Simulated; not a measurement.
# NiTe, PBE +U: a self-consistent calculation at fixed positions

Program: an electronic-structure code (development build), plane waves with its own PAW datasets. The cell is a known structure type with other elements put in, at an estimated volume. It was generated, and needn't be a real material.

## Input

Lengths are in Å, energies in eV and positions fractional. Keys for the starting density, mixing and convergence are left out.

```yaml
crystal:
  lattice:
    - [0.0, 2.83742732, 2.83742732]
    - [2.83742732, 0.0, 2.83742732]
    - [2.83742732, 2.83742732, 0.0]
  symmetry: { detect: false, time_reversal: true }
  atoms:
    - { symbol: Ni, position: [0.0, 0.0, 0.0], spin: 2.0 }
    - { symbol: Te, position: [0.5, 0.5, 0.5] }
kpoints:
  mp_grid: { grid: [6, 6, 6], shift: [0.0, 0.0, 0.0] }
magnetization:
  spin_polarized: true
scf:
  occupations: { method: fermi_dirac }
  lower_state_search: "off"
hamiltonian:
  pseudopotentials: { kind: paw }
  xc: pbe
  hubbard:
    projectors: all-electron-ortho-atomic
    sites: [{ l: d, u_eff: 4.98, site: 0 }]
basis:
  ecutwfc: 420
```

## Result

- Free energy: -12817.8518 eV per cell, -6408.9259 eV per atom (its zero depends on the PAW datasets)
- Energy extrapolated to zero smearing: -12817.8346 eV per cell
- Valence electrons: 34
- k-points at the start of the run: 112
- Spin: collinear
- Total spin moment of the cell: about 0.9 μB

Electrons near each atom are the smooth valence density's integral over a sphere (radii in Å: Ni 1.38, Te 1.40). The spheres may overlap, only waves up to 11 Å⁻¹ are summed, and the values aren't ionic charges. The spin moments are the program's own, from other spheres that don't overlap.

| Atom | Electrons | Spin moment, μB |
|---|---|---|
| Ni 1 | 17.11 | 0.99 |
| Te 2 | 14.05 | -0.05 |

Eigenvalues of the Hubbard occupation matrices (spin up; spin down):

- Ni 1 3d: 0.94 0.98 0.99 0.99 0.99; 0.11 0.84 0.98 0.99 0.99

Long-wave Fourier components of the smooth valence density, as the integral over the cell of the density times exp(-iG·r), in electrons:

| h k l | d, Å | Re | Im |
|---|---|---|---|
| 0 0 1 | 3.276 | 4.06 | 0.00 |
| 0 1 0 | 3.276 | 4.06 | 0.00 |
| 1 0 0 | 3.276 | 4.06 | 0.00 |
| 1 1 1 | 3.276 | 4.06 | 0.00 |
| 0 1 1 | 2.837 | 22.0 | 0.00 |
| 1 0 1 | 2.837 | 22.1 | 0.00 |
| 1 1 0 | 2.837 | 22.1 | 0.00 |
| 1 2 1 | 2.006 | 16.6 | 0.00 |
| 2 1 1 | 2.006 | 16.6 | 0.00 |
| 0 1 -1 | 2.006 | 16.6 | 0.00 |
| 1 0 -1 | 2.006 | 16.6 | 0.00 |
| 1 1 2 | 2.006 | 16.5 | 0.00 |
| 1 -1 0 | 2.006 | 16.5 | 0.00 |
| 0 1 2 | 1.711 | 4.28 | 0.00 |

This state isn't known to be the ground state.
